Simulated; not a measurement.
# Pr2Cd4, PBE: a self-consistent calculation at fixed positions

Program: an electronic-structure code (development build), plane waves with its own PAW datasets. The cell is a known structure type with other elements put in, at an estimated volume. It was generated, and needn't be a real material.

## Input

Lengths are in Å, energies in eV and positions fractional. Keys for the starting density, mixing and convergence are left out.

```yaml
crystal:
  lattice:
    - [2.48938268, 4.31173711, 0.0]
    - [-4.97876535, 8.62347422, 0.0]
    - [0.0, 0.0, 3.45783712]
  atoms:
    - { symbol: Pr, position: [0.0, 0.0, 0.0], spin: 2.0 }
    - { symbol: Pr, position: [0.0, 0.5, 0.0], spin: -2.0 }
    - { symbol: Cd, position: [0.3333, 0.1667, 0.43] }
    - { symbol: Cd, position: [0.3333, 0.6667, 0.43] }
    - { symbol: Cd, position: [0.6667, 0.3333, 0.57] }
    - { symbol: Cd, position: [0.6667, 0.8333, 0.57] }
kpoints:
  mp_grid: { grid: [4, 2, 5], shift: [0.0, 0.0, 0.5] }
magnetization:
  spin_polarized: true
scf:
  occupations: { method: fermi_dirac, width: 0.1212 }
hamiltonian:
  pseudopotentials: { kind: paw }
  xc: pbe
basis:
  ecutwfc: 420
```

## Result

- Free energy: -46888.8755 eV per cell, -7814.8126 eV per atom (its zero depends on the PAW datasets)
- Energy extrapolated to zero smearing: -46888.5906 eV per cell
- Valence electrons: 106
- k-points at the start of the run: 22 (the crystal's symmetry wasn't imposed)
- Spin: collinear
- Total spin moment of the cell: about 0.0 μB

Electrons near each atom are the smooth valence density's integral over a sphere (radii in Å: Pr 1.40, Cd 1.40). The spheres may overlap, only waves up to 11 Å⁻¹ are summed, and the values aren't ionic charges. The spin moments are the program's own, from other spheres that don't overlap.

| Atom | Electrons | Spin moment, μB |
|---|---|---|
| Pr 1 | 10.49 | 2.34 |
| Pr 2 | 10.49 | -2.34 |
| Cd 3 | 18.83 | 0.01 |
| Cd 4 | 18.83 | -0.01 |
| Cd 5 | 18.83 | -0.01 |
| Cd 6 | 18.83 | 0.01 |

Long-wave Fourier components of the smooth valence density, as its integral over the cell times exp(-iG·r), in electrons:

| h k l | d, Å | Re | Im |
|---|---|---|---|
| 1 0 0 | 4.312 | -15.9 | 0.00 |
| 0 2 0 | 4.312 | -15.9 | 0.00 |
| 1 2 0 | 4.312 | -15.9 | 0.00 |
| 0 0 1 | 3.458 | -39.8 | 0.00 |
| 1 0 1 | 2.697 | 13.7 | 0.00 |
| 1 0 -1 | 2.697 | 50.3 | 0.00 |
| 0 2 1 | 2.697 | 13.7 | 0.00 |
| 0 2 -1 | 2.697 | 50.4 | 0.00 |
| 1 2 1 | 2.697 | 50.3 | 0.00 |
| 1 2 -1 | 2.697 | 13.7 | 0.00 |
| 1 -2 0 | 2.489 | 54.7 | 0.00 |
| 2 2 0 | 2.489 | 54.7 | 0.00 |
| 1 4 0 | 2.489 | 54.7 | 0.00 |
| 2 0 0 | 2.156 | -13.9 | 0.00 |

This state isn't known to be the ground state. An open f shell has many self-consistent states, and a run often ends in a higher one.
